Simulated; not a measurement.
# Cu2Sb2S4, r2SCAN: a self-consistent calculation at fixed positions

Program: an electronic-structure code (development build), plane waves with its own PAW datasets. The cell is a known structure type with other elements put in, at an estimated volume. It was generated, and needn't be a real material.

## Input

Lengths are in Å, energies in eV and positions fractional. Keys for the starting density, mixing and convergence are left out.

```yaml
crystal:
  lattice:
    - [0.0, 5.615252, 0.0]
    - [5.615252, 0.0, 0.0]
    - [2.807626, 2.807626, -5.629465]
  atoms:
    - { symbol: Cu, position: [0.0, 0.0, 0.0] }
    - { symbol: Cu, position: [0.75, 0.25, 0.5] }
    - { symbol: Sb, position: [0.5, 0.5, 0.0] }
    - { symbol: Sb, position: [0.25, 0.75, 0.5] }
    - { symbol: S, position: [0.375, 0.39404, 0.75] }
    - { symbol: S, position: [0.60596, 0.125, 0.25] }
    - { symbol: S, position: [0.875, 0.85596, 0.75] }
    - { symbol: S, position: [0.14404, 0.625, 0.25] }
kpoints:
  mp_grid: { grid: [4, 4, 3], shift: [0.5, 0.5, 0.0] }
magnetization:
  spin_polarized: false
scf:
  occupations: { method: fermi_dirac }
  lower_state_search: "off"
hamiltonian:
  pseudopotentials: { kind: paw }
  xc: r2scan
basis:
  ecutwfc: 500
```

## Result

- Free energy: -29881.2387 eV per cell, -3735.1548 eV per atom (its zero depends on the PAW datasets)
- Energy extrapolated to zero smearing: -29881.2028 eV per cell
- Valence electrons: 92
- k-points at the start of the run: 16
- Spin: not polarised

Electrons near each atom are the smooth valence density's integral over a sphere (radii in Å: Cu 1.40, Sb 1.40, S 1.32). The spheres may overlap, only waves up to 11 Å⁻¹ are summed, and the values aren't ionic charges.

| Atom | Electrons |
|---|---|
| Cu 1 | 18.24 |
| Cu 2 | 18.24 |
| Sb 3 | 13.34 |
| Sb 4 | 13.34 |
| S 5 | 5.54 |
| S 6 | 5.54 |
| S 7 | 5.54 |
| S 8 | 5.54 |

Long-wave Fourier components of the smooth valence density, as the integral over the cell of the density times exp(-iG·r), in electrons:

| h k l | d, Å | Re | Im |
|---|---|---|---|
| 0 1 0 | 5.025 | 4.40 | -4.40 |
| 0 1 1 | 5.025 | 4.40 | 4.40 |
| 1 0 0 | 5.025 | 4.40 | 4.40 |
| 1 0 1 | 5.025 | 4.40 | -4.40 |
| 1 1 0 | 3.245 | 48.8 | 11.9 |
| 1 1 2 | 3.245 | 48.8 | -11.9 |
| 1 -1 1 | 3.245 | 48.8 | 11.9 |
| 1 -1 -1 | 3.245 | 48.8 | -11.9 |
| 0 1 2 | 3.120 | 6.24 | -6.24 |
| 0 1 -1 | 3.120 | 6.24 | 6.24 |
| 1 0 2 | 3.120 | 6.24 | 6.24 |
| 1 0 -1 | 3.120 | 6.24 | -6.24 |
| 0 0 2 | 2.815 | 35.9 | 0.00 |
| 0 2 1 | 2.808 | 35.9 | 0.00 |

This state isn't known to be the ground state.
